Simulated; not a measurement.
# HfPt, PBE: a self-consistent calculation at fixed positions

Program: an electronic-structure code (development build), plane waves with its own PAW datasets. The cell matches entry 1522741 of the Crystallography Open Database, at 1.021 times its volume per atom.

## Input

Lengths are in Å, energies in eV and positions fractional. Keys for the starting density, mixing and convergence are left out.

```yaml
crystal:
  lattice:
    - [3.252826, 0.0, 0.0]
    - [0.0, 3.252826, 0.0]
    - [0.0, 0.0, 3.252826]
  atoms:
    - { symbol: Hf, position: [0.0, 0.0, 0.0] }
    - { symbol: Pt, position: [0.5, 0.5, 0.5] }
kpoints:
  mp_grid: { grid: [6, 6, 6], shift: [0.0, 0.0, 0.0] }
magnetization:
  spin_polarized: false
scf:
  occupations: { method: fermi_dirac }
  lower_state_search: "off"
hamiltonian:
  pseudopotentials: { kind: paw }
  xc: pbe
basis:
  ecutwfc: 420
```

## Result

- Free energy: -28246.1511 eV per cell, -14123.0755 eV per atom (its zero depends on the PAW datasets)
- Energy extrapolated to zero smearing: -28246.1132 eV per cell
- Valence electrons: 44
- k-points at the start of the run: 20
- Spin: not polarised

Electrons near each atom are the smooth valence density's integral over a sphere (radii in Å: Hf 1.40, Pt 1.40). The spheres may overlap, only waves up to 11 Å⁻¹ are summed, and the values aren't ionic charges.

| Atom | Electrons |
|---|---|
| Hf 1 | 24.12 |
| Pt 2 | 17.22 |

Long-wave Fourier components of the smooth valence density, as its integral over the cell times exp(-iG·r), in electrons:

| h k l | d, Å | Re | Im |
|---|---|---|---|
| 0 0 1 | 3.253 | 6.60 | 0.00 |
| 0 1 0 | 3.253 | 6.60 | 0.00 |
| 1 0 0 | 3.253 | 6.60 | 0.00 |
| 0 1 1 | 2.300 | 22.0 | 0.00 |
| 0 1 -1 | 2.300 | 22.0 | 0.00 |
| 1 0 1 | 2.300 | 22.0 | 0.00 |
| 1 0 -1 | 2.300 | 22.0 | 0.00 |
| 1 1 0 | 2.300 | 22.0 | 0.00 |
| 1 -1 0 | 2.300 | 22.0 | 0.00 |
| 1 1 1 | 1.878 | 5.67 | 0.00 |
| 1 1 -1 | 1.878 | 5.67 | 0.00 |
| 1 -1 1 | 1.878 | 5.67 | 0.00 |
| 1 -1 -1 | 1.878 | 5.67 | 0.00 |
| 0 0 2 | 1.626 | 13.2 | 0.00 |

This state isn't known to be the ground state.
